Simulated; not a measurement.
# Cm4As4, r2SCAN: a self-consistent calculation at fixed positions

Program: an electronic-structure code (development build), plane waves with its own PAW datasets. The cell is strained, with displaced atoms. It was generated, and needn't be a real material.

## Input

Lengths are in Å, energies in eV and positions fractional. Keys for the starting density, mixing and convergence are left out.

```yaml
crystal:
  lattice:
    - [-2.841715, 2.929292, 5.820858]
    - [2.885843, -2.86364, 5.810096]
    - [2.960362, 2.99305, 0.027445]
  atoms:
    - { symbol: Cm, position: [0.244282, 0.240296, 0.121022] }
    - { symbol: Cm, position: [0.261095, 0.785324, 0.52012] }
    - { symbol: Cm, position: [0.733582, 0.264784, 0.509569] }
    - { symbol: Cm, position: [0.711115, 0.76646, 0.054851] }
    - { symbol: As, position: [0.996186, 0.974316, 0.966948] }
    - { symbol: As, position: [0.003255, 0.508198, 0.547344] }
    - { symbol: As, position: [0.519678, 0.960182, 0.538741] }
    - { symbol: As, position: [0.458518, 0.509572, 0.999651] }
kpoints:
  mp_grid: { grid: [3, 3, 4], shift: [0.5, 0.5, 0.5] }
magnetization:
  spin_polarized: true
scf:
  occupations: { method: fermi_dirac }
hamiltonian:
  pseudopotentials: { kind: paw }
  xc: r2scan
basis:
  ecutwfc: 500
```

## Result

- Free energy: -84266.3535 eV per cell, -10533.2942 eV per atom (its zero depends on the PAW datasets)
- Energy extrapolated to zero smearing: -84266.3424 eV per cell
- Valence electrons: 132
- k-points at the start of the run: 18
- Spin: collinear
- Total spin moment of the cell: about 28.0 μB

Electrons near each atom are the smooth valence density's integral over a sphere (radii in Å: Cm 1.40, As 1.40). The spheres may overlap, only waves up to 11 Å⁻¹ are summed, and the values aren't ionic charges. The spin moments are the program's own, from other spheres that don't overlap.

| Atom | Electrons | Spin moment, μB |
|---|---|---|
| Cm 1 | 15.35 | 6.70 |
| Cm 2 | 15.52 | 6.50 |
| Cm 3 | 15.27 | 6.83 |
| Cm 4 | 15.47 | 6.53 |
| As 5 | 14.33 | -0.11 |
| As 6 | 14.24 | -0.13 |
| As 7 | 14.66 | -0.09 |
| As 8 | 14.35 | -0.11 |

Long-wave Fourier components of the smooth valence density, as its integral over the cell times exp(-iG·r), in electrons:

| h k l | d, Å | Re | Im |
|---|---|---|---|
| 1 0 0 | 6.680 | -5.21 | -2.31 |
| 0 1 0 | 6.664 | 3.89 | 6.87 |
| 1 1 0 | 5.815 | -0.76 | -3.19 |
| 0 0 1 | 4.209 | -3.44 | -1.52 |
| 1 -1 0 | 4.073 | -0.27 | 5.83 |
| 1 0 1 | 3.588 | -3.73 | 1.76 |
| 0 1 -1 | 3.561 | 5.78 | 0.80 |
| 0 1 1 | 3.556 | -5.90 | 2.82 |
| 1 0 -1 | 3.535 | 3.48 | -5.01 |
| 2 1 0 | 3.504 | -1.48 | -0.27 |
| 1 2 0 | 3.497 | 3.33 | -4.77 |
| 1 1 1 | 3.431 | 2.56 | 15.0 |
| 1 1 -1 | 3.389 | 4.94 | -3.76 |
| 2 0 0 | 3.340 | 1.04 | -3.59 |

This state isn't known to be the ground state. An open f shell has many self-consistent states, and a run often ends in a higher one.
